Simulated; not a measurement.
# K2F5RhNa, PBE: a self-consistent calculation at fixed positions

Program: an electronic-structure code (development build), plane waves with its own PAW datasets. The cell is a crystal's, with a point defect. It was generated, and needn't be a real material.

## Input

Lengths are in Å, energies in eV and positions fractional. Keys for the starting density, mixing and convergence are left out.

```yaml
crystal:
  lattice:
    - [0.005932, 3.996438, 4.069211]
    - [4.093778, -0.048396, 4.123539]
    - [4.078124, 4.035113, -0.032743]
  atoms:
    - { symbol: K, position: [0.257631, 0.219615, 0.271012] }
    - { symbol: K, position: [0.750154, 0.71769, 0.742653] }
    - { symbol: F, position: [0.743043, 0.229912, 0.261131] }
    - { symbol: F, position: [0.245847, 0.756101, 0.260778] }
    - { symbol: F, position: [0.775052, 0.241372, 0.734706] }
    - { symbol: F, position: [0.218093, 0.254663, 0.762577] }
    - { symbol: F, position: [0.776197, 0.741829, 0.255564] }
    - { symbol: Rh, position: [0.985363, 0.994106, 0.019557] }
    - { symbol: Na, position: [0.499552, 0.509247, 0.503782] }
kpoints:
  mp_grid: { grid: [4, 4, 4], shift: [0.5, 0.5, 0.5] }
magnetization:
  spin_polarized: true
  magnetic_field: 3.59
scf:
  occupations: { method: fermi_dirac, width: 0.011 }
hamiltonian:
  pseudopotentials: { kind: paw }
  xc: pbe
total_charge: 1
basis:
  ecutwfc: 420
```

## Result

- Free energy: -15017.4906 eV per cell, -1668.6101 eV per atom (its zero depends on the PAW datasets)
- Energy extrapolated to zero smearing: -15017.4906 eV per cell
- Valence electrons: 78
- k-points at the start of the run: 32
- Spin: collinear, with every site's spin moment under 0.01 μB

Electrons near each atom are the smooth valence density's integral over a sphere (radii in Å: K 1.40, F 0.96, Rh 1.40, Na 1.40). The spheres may overlap, only waves up to 11 Å⁻¹ are summed, and the values aren't ionic charges.

| Atom | Electrons |
|---|---|
| K 1 | 7.82 |
| K 2 | 7.82 |
| F 3 | 6.66 |
| F 4 | 6.69 |
| F 5 | 6.69 |
| F 6 | 6.68 |
| F 7 | 6.73 |
| Rh 8 | 16.39 |
| Na 9 | 8.79 |

Long-wave Fourier components of the smooth valence density, as its integral over the cell times exp(-iG·r), in electrons:

| h k l | d, Å | Re | Im |
|---|---|---|---|
| 0 1 0 | 4.755 | 6.73 | -5.61 |
| 0 0 1 | 4.731 | 3.35 | -7.96 |
| 1 1 1 | 4.680 | 9.17 | -5.67 |
| 1 0 0 | 4.671 | 8.69 | 7.67 |
| 1 1 0 | 4.112 | 13.6 | -0.99 |
| 0 1 1 | 4.083 | 26.4 | -4.27 |
| 1 0 1 | 4.039 | 13.4 | 0.31 |
| 0 1 -1 | 2.913 | 9.85 | 4.11 |
| 1 2 1 | 2.905 | 20.8 | 1.25 |
| 1 0 -1 | 2.890 | 21.1 | 0.32 |
| 1 -1 0 | 2.875 | 20.8 | 0.14 |
| 1 1 2 | 2.868 | 20.8 | -1.81 |
| 2 1 1 | 2.851 | 10.4 | 3.53 |
| 1 2 0 | 2.493 | 3.40 | -2.44 |

This state isn't known to be the ground state.
